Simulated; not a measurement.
# LuKSe2, PBE with spin-orbit coupling: a self-consistent calculation at fixed positions

Program: an electronic-structure code (development build), plane waves with its own PAW datasets. The cell is a known structure type with other elements put in, at an estimated volume. It was generated, and needn't be a real material.

## Input

Lengths are in Å, energies in eV and positions fractional. Keys for the starting density, mixing and convergence are left out.

```yaml
crystal:
  lattice:
    - [4.031623, 0.0, 0.0]
    - [-2.015811, 3.491494, 0.0]
    - [-2.015811, 1.163831, 7.442862]
  atoms:
    - { symbol: Lu, position: [0.5, 0.5, 0.5] }
    - { symbol: K, position: [0.0, 0.0, 0.0] }
    - { symbol: Se, position: [0.23369, 0.76631, 0.70107] }
    - { symbol: Se, position: [0.76631, 0.23369, 0.29893] }
kpoints:
  mp_grid: { grid: [5, 5, 3], shift: [0.5, 0.5, 0.0] }
magnetization:
  noncollinear: true
  spin_orbit: true
scf:
  occupations: { method: fermi_dirac }
hamiltonian:
  pseudopotentials: { kind: paw_fr }
  xc: pbe
basis:
  ecutwfc: 420
```

## Result

- Free energy: -27232.5767 eV per cell, -6808.1442 eV per atom (its zero depends on the PAW datasets)
- Energy extrapolated to zero smearing: -27232.5767 eV per cell
- Valence electrons: 66
- k-points at the start of the run: 24
- Spin: spinor wavefunctions, with every site's spin moment under 0.01 μB

Electrons near each atom are the smooth valence density's integral over a sphere (radii in Å: Lu 1.40, K 1.40, Se 1.40). The spheres may overlap, only waves up to 11 Å⁻¹ are summed, and the values aren't ionic charges.

| Atom | Electrons |
|---|---|
| Lu 1 | 22.88 |
| K 2 | 7.88 |
| Se 3 | 15.18 |
| Se 4 | 15.18 |

Long-wave Fourier components of the smooth valence density, as its integral over the cell times exp(-iG·r), in electrons:

| h k l | d, Å | Re | Im |
|---|---|---|---|
| 0 0 1 | 7.443 | -24.2 | 0.00 |
| 0 0 2 | 3.721 | 4.78 | 0.00 |
| 1 -1 -1 | 3.450 | -10.3 | 0.00 |
| 1 0 0 | 3.450 | -10.3 | 0.00 |
| 0 1 0 | 3.450 | -10.3 | 0.00 |
| 1 0 -1 | 3.332 | 0.78 | 0.00 |
| 1 -1 0 | 3.332 | 0.78 | 0.00 |
| 0 1 1 | 3.332 | 0.78 | 0.00 |
| 1 0 1 | 2.960 | 41.9 | 0.00 |
| 1 -1 -2 | 2.960 | 41.9 | 0.00 |
| 0 1 -1 | 2.960 | 41.9 | 0.00 |
| 1 0 -2 | 2.751 | -1.54 | 0.00 |
| 1 -1 1 | 2.751 | -1.54 | 0.00 |
| 0 1 2 | 2.751 | -1.54 | 0.00 |

This state isn't known to be the ground state.
